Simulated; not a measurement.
# Os2I2, LDA: a self-consistent calculation at fixed positions

Program: an electronic-structure code (development build), plane waves with its own PAW datasets. The cell is a known structure type with other elements put in, at an estimated volume. It was generated, and needn't be a real material.

## Input

Lengths are in Å, energies in eV and positions fractional. Keys for the starting density, mixing and convergence are left out.

```yaml
crystal:
  lattice:
    - [0.0, 4.61151117, 0.0]
    - [4.61151117, 0.0, 0.0]
    - [2.30575508, 2.30575508, -5.43743215]
  atoms:
    - { symbol: Os, position: [0.116, 0.116, 0.768], spin: 2, spin_axis: [0.36367, 0.36367, -0.85761] }
    - { symbol: Os, position: [0.884, 0.884, 0.232], spin: -2, spin_axis: [0.36367, 0.36367, -0.85761] }
    - { symbol: I, position: [0.347, 0.347, 0.306] }
    - { symbol: I, position: [0.653, 0.653, 0.694] }
kpoints:
  mp_grid: { grid: [4, 4, 4], shift: [0.0, 0.0, 0.5] }
magnetization:
  noncollinear: true
  spin_orbit: false
scf:
  occupations: { method: fermi_dirac, width: 0.0381 }
hamiltonian:
  pseudopotentials: { kind: paw }
  xc: lda
basis:
  ecutwfc: 420
```

## Result

- Free energy: -36939.4969 eV per cell, -9234.8742 eV per atom (its zero depends on the PAW datasets)
- Energy extrapolated to zero smearing: -36939.4772 eV per cell
- Valence electrons: 66
- k-points at the start of the run: 64 (the crystal's symmetry wasn't imposed)
- Spin: spinor wavefunctions
- Total spin moment of the cell: about (-0.4, -0.4, 1.0) μB

Electrons near each atom are the smooth valence density's integral over a sphere (radii in Å: Os 1.40, I 1.40). The spheres may overlap, only waves up to 11 Å⁻¹ are summed, and the values aren't ionic charges. The spin moments are the program's own, under a smooth weight round each atom that overlaps its neighbours', so an atom can show some of a neighbour's spin and they needn't add up to the total.

| Atom | Electrons | Spin moment (x, y, z), μB |
|---|---|---|
| Os 1 | 14.56 | -0.15, -0.15, 0.36 |
| Os 2 | 14.56 | -0.15, -0.15, 0.36 |
| I 3 | 15.05 | 0.00, 0.00, 0.01 |
| I 4 | 15.05 | 0.00, 0.00, 0.01 |

Long-wave Fourier components of the smooth valence density, as its integral over the cell times exp(-iG·r), in electrons:

| h k l | d, Å | Re | Im |
|---|---|---|---|
| 0 0 1 | 5.437 | -6.64 | 0.00 |
| 0 1 0 | 4.246 | 3.16 | 0.00 |
| 1 0 0 | 4.246 | 3.16 | 0.00 |
| 0 1 1 | 4.246 | 3.16 | 0.00 |
| 1 0 1 | 4.246 | 3.16 | 0.00 |
| 1 -1 0 | 3.261 | 41.0 | 0.00 |
| 1 1 1 | 3.261 | 41.0 | 0.00 |
| 0 1 -1 | 2.850 | 8.72 | 0.00 |
| 1 0 -1 | 2.850 | 8.72 | 0.00 |
| 0 1 2 | 2.850 | 8.72 | 0.00 |
| 1 0 2 | 2.850 | 8.72 | 0.00 |
| 1 1 0 | 2.796 | -4.63 | 0.00 |
| 1 -1 1 | 2.796 | -4.63 | 0.00 |
| 1 -1 -1 | 2.796 | -4.63 | 0.00 |

This state isn't known to be the ground state.
